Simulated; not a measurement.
# Ag6TeSe2, PBE: a self-consistent calculation at fixed positions

Program: an electronic-structure code (development build), plane waves with its own PAW datasets. The cell is a known structure type with other elements put in, then strained and with its atoms displaced. It was generated, and needn't be a real material.

## Input

Lengths are in Å, energies in eV and positions fractional. Keys for the starting density, mixing and convergence are left out.

```yaml
crystal:
  lattice:
    - [4.095147, 0.00579, 0.017037]
    - [0.00579, 4.123194, -0.085017]
    - [0.044646, -0.222787, 11.169269]
  atoms:
    - { symbol: Ag, position: [0.501372, 0.502834, 0.495284] }
    - { symbol: Te, position: [0.488948, 0.515694, 0.002047] }
    - { symbol: Ag, position: [0.021636, 0.027983, 0.007686] }
    - { symbol: Ag, position: [0.003573, 0.488407, 0.196758] }
    - { symbol: Ag, position: [0.507488, 0.987252, 0.212622] }
    - { symbol: Ag, position: [0.98526, 0.501996, 0.807935] }
    - { symbol: Ag, position: [0.517804, 0.960861, 0.795756] }
    - { symbol: Se, position: [0.999813, 0.02144, 0.326567] }
    - { symbol: Se, position: [0.985079, 0.982938, 0.684447] }
kpoints:
  mp_grid: { grid: [5, 5, 2], shift: [0.0, 0.0, 0.0] }
magnetization:
  spin_polarized: false
scf:
  occupations: { method: fermi_dirac }
  lower_state_search: "off"
hamiltonian:
  pseudopotentials: { kind: paw }
  xc: pbe
basis:
  ecutwfc: 420
```

## Result

- Free energy: -63458.9192 eV per cell, -7050.9910 eV per atom (its zero depends on the PAW datasets)
- Energy extrapolated to zero smearing: -63458.8787 eV per cell
- Valence electrons: 162
- k-points at the start of the run: 26
- Spin: not polarised

Electrons near each atom are the smooth valence density's integral over a sphere (radii in Å: Ag 1.40, Te 1.40, Se 1.40). The spheres may overlap, only waves up to 11 Å⁻¹ are summed, and the values aren't ionic charges.

| Atom | Electrons |
|---|---|
| Ag 1 | 17.69 |
| Te 2 | 14.17 |
| Ag 3 | 18.10 |
| Ag 4 | 18.24 |
| Ag 5 | 18.28 |
| Ag 6 | 18.26 |
| Ag 7 | 18.34 |
| Se 8 | 15.25 |
| Se 9 | 15.32 |

Long-wave Fourier components of the smooth valence density, as its integral over the cell times exp(-iG·r), in electrons:

| h k l | d, Å | Re | Im |
|---|---|---|---|
| 0 0 1 | 11.162 | 23.9 | -1.60 |
| 0 0 2 | 5.581 | -25.5 | 2.52 |
| 0 1 0 | 4.121 | 13.2 | 2.40 |
| 1 0 0 | 4.095 | 13.9 | 1.95 |
| 0 1 -1 | 3.918 | 10.8 | -0.30 |
| 1 0 1 | 3.855 | 5.88 | -2.09 |
| 1 0 -1 | 3.834 | 13.1 | -2.64 |
| 0 1 1 | 3.816 | -1.78 | -0.64 |
| 0 0 3 | 3.721 | -10.4 | -3.57 |
| 0 1 -2 | 3.381 | -27.3 | -3.72 |
| 1 0 2 | 3.315 | -23.0 | -7.10 |
| 1 0 -2 | 3.289 | -20.9 | -4.25 |
| 0 1 2 | 3.252 | -26.8 | -4.57 |
| 1 1 0 | 2.909 | 5.04 | -7.36 |

This state isn't known to be the ground state.
